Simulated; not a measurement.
# LiO, PBE: a self-consistent calculation at fixed positions

Program: an electronic-structure code (development build), plane waves with its own PAW datasets. The system is an isolated atom, molecule or cluster in a periodic box.

## Input

Lengths are in Å, energies in eV and positions fractional. Keys for the starting density, mixing and convergence are left out.

```yaml
crystal:
  lattice:
    - [8.880001, 0.0, 0.0]
    - [0.0, 8.271001, 0.0]
    - [0.0, 0.0, 8.700189]
  atoms:
    - { symbol: Li, position: [0.148309, 0.331828, 0.157395] }
    - { symbol: O, position: [0.956315, 0.372708, 0.17418] }
kpoints:
  mp_grid: { grid: [1, 1, 1], shift: [0.0, 0.0, 0.0] }
magnetization:
  spin_polarized: false
scf:
  occupations: { method: fermi_dirac }
  lower_state_search: "off"
hamiltonian:
  pseudopotentials: { kind: paw }
  xc: pbe
basis:
  ecutwfc: 420
```

## Result

- Free energy: -768.4400 eV per cell, -384.2200 eV per atom (its zero depends on the PAW datasets)
- Energy extrapolated to zero smearing: -768.3123 eV per cell
- Valence electrons: 9
- k-points at the start of the run: 1
- Spin: not polarised

Electrons near each atom are the smooth valence density's integral over a sphere (radii in Å: Li 1.40, O 0.95). The spheres may overlap, only waves up to 11 Å⁻¹ are summed, and the values aren't ionic charges.

| Atom | Electrons |
|---|---|
| Li 1 | 3.03 |
| O 2 | 5.34 |

Long-wave Fourier components of the smooth valence density, as its integral over the cell times exp(-iG·r), in electrons:

| h k l | d, Å | Re | Im |
|---|---|---|---|
| 1 0 0 | 8.880 | 7.53 | -0.01 |
| 0 0 1 | 8.700 | 4.12 | -7.49 |
| 0 1 0 | 8.271 | -5.50 | -6.43 |
| 1 0 1 | 6.215 | 3.44 | -6.46 |
| 1 0 -1 | 6.215 | 3.37 | 6.12 |
| 1 1 0 | 6.052 | -4.98 | -5.59 |
| 1 -1 0 | 6.052 | -4.40 | 5.03 |
| 0 1 1 | 5.995 | -7.86 | 1.61 |
| 0 1 -1 | 5.995 | 2.87 | -7.58 |
| 1 1 1 | 4.968 | -7.08 | 1.68 |
| 1 1 -1 | 4.968 | 2.33 | -6.61 |
| 1 -1 1 | 4.968 | 2.34 | 6.11 |
| 1 -1 -1 | 4.968 | -6.02 | -1.35 |
| 2 0 0 | 4.440 | 4.25 | 0.82 |

This state isn't known to be the ground state.
